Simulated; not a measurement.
# LaZn, PBE: a self-consistent calculation at fixed positions

Program: an electronic-structure code (development build), plane waves with its own PAW datasets. The cell is a known structure type with other elements put in, then strained and with its atoms displaced. It was generated, and needn't be a real material.

## Input

Lengths are in Å, energies in eV and positions fractional. Keys for the starting density, mixing and convergence are left out.

```yaml
crystal:
  lattice:
    - [0.027575, 2.752457, 2.745949]
    - [2.782363, -0.011845, 2.785369]
    - [2.779388, 2.788902, -0.00887]
  atoms:
    - { symbol: La, position: [0.018955, 0.989346, 0.983141] }
    - { symbol: Zn, position: [0.562774, 0.496703, 0.484061] }
kpoints:
  mp_grid: { grid: [6, 6, 6], shift: [0.5, 0.0, 0.5] }
magnetization:
  spin_polarized: false
scf:
  occupations: { method: methfessel_paxton, width: 0.1726 }
  lower_state_search: "off"
hamiltonian:
  pseudopotentials: { kind: paw }
  xc: pbe
basis:
  ecutwfc: 420
```

## Result

- Free energy: -9567.6315 eV per cell, -4783.8157 eV per atom (its zero depends on the PAW datasets)
- Energy extrapolated to zero smearing: -9567.6300 eV per cell
- Valence electrons: 23
- k-points at the start of the run: 108
- Spin: not polarised

Electrons near each atom are the smooth valence density's integral over a sphere (radii in Å: La 1.40, Zn 1.40). The spheres may overlap, only waves up to 11 Å⁻¹ are summed, and the values aren't ionic charges.

| Atom | Electrons |
|---|---|
| La 1 | 8.49 |
| Zn 2 | 11.64 |

Long-wave Fourier components of the smooth valence density, as its integral over the cell times exp(-iG·r), in electrons:

| h k l | d, Å | Re | Im |
|---|---|---|---|
| 0 1 0 | 3.221 | -4.26 | 0.13 |
| 0 0 1 | 3.216 | -4.24 | -0.40 |
| 1 1 1 | 3.203 | -3.94 | 2.63 |
| 1 0 0 | 3.160 | -3.66 | 2.84 |
| 1 0 1 | 2.776 | 11.1 | -2.41 |
| 1 1 0 | 2.770 | 10.9 | -3.14 |
| 0 1 1 | 2.767 | 11.3 | 1.55 |
| 0 1 -1 | 1.978 | 7.58 | -0.55 |
| 1 1 2 | 1.969 | 7.43 | -0.86 |
| 1 2 1 | 1.968 | 7.34 | -1.39 |
| 1 -1 0 | 1.951 | 6.91 | -2.72 |
| 1 0 -1 | 1.947 | 6.67 | -3.21 |
| 2 1 1 | 1.944 | 6.09 | -3.89 |
| 1 0 2 | 1.684 | -4.76 | 1.09 |

This state isn't known to be the ground state.
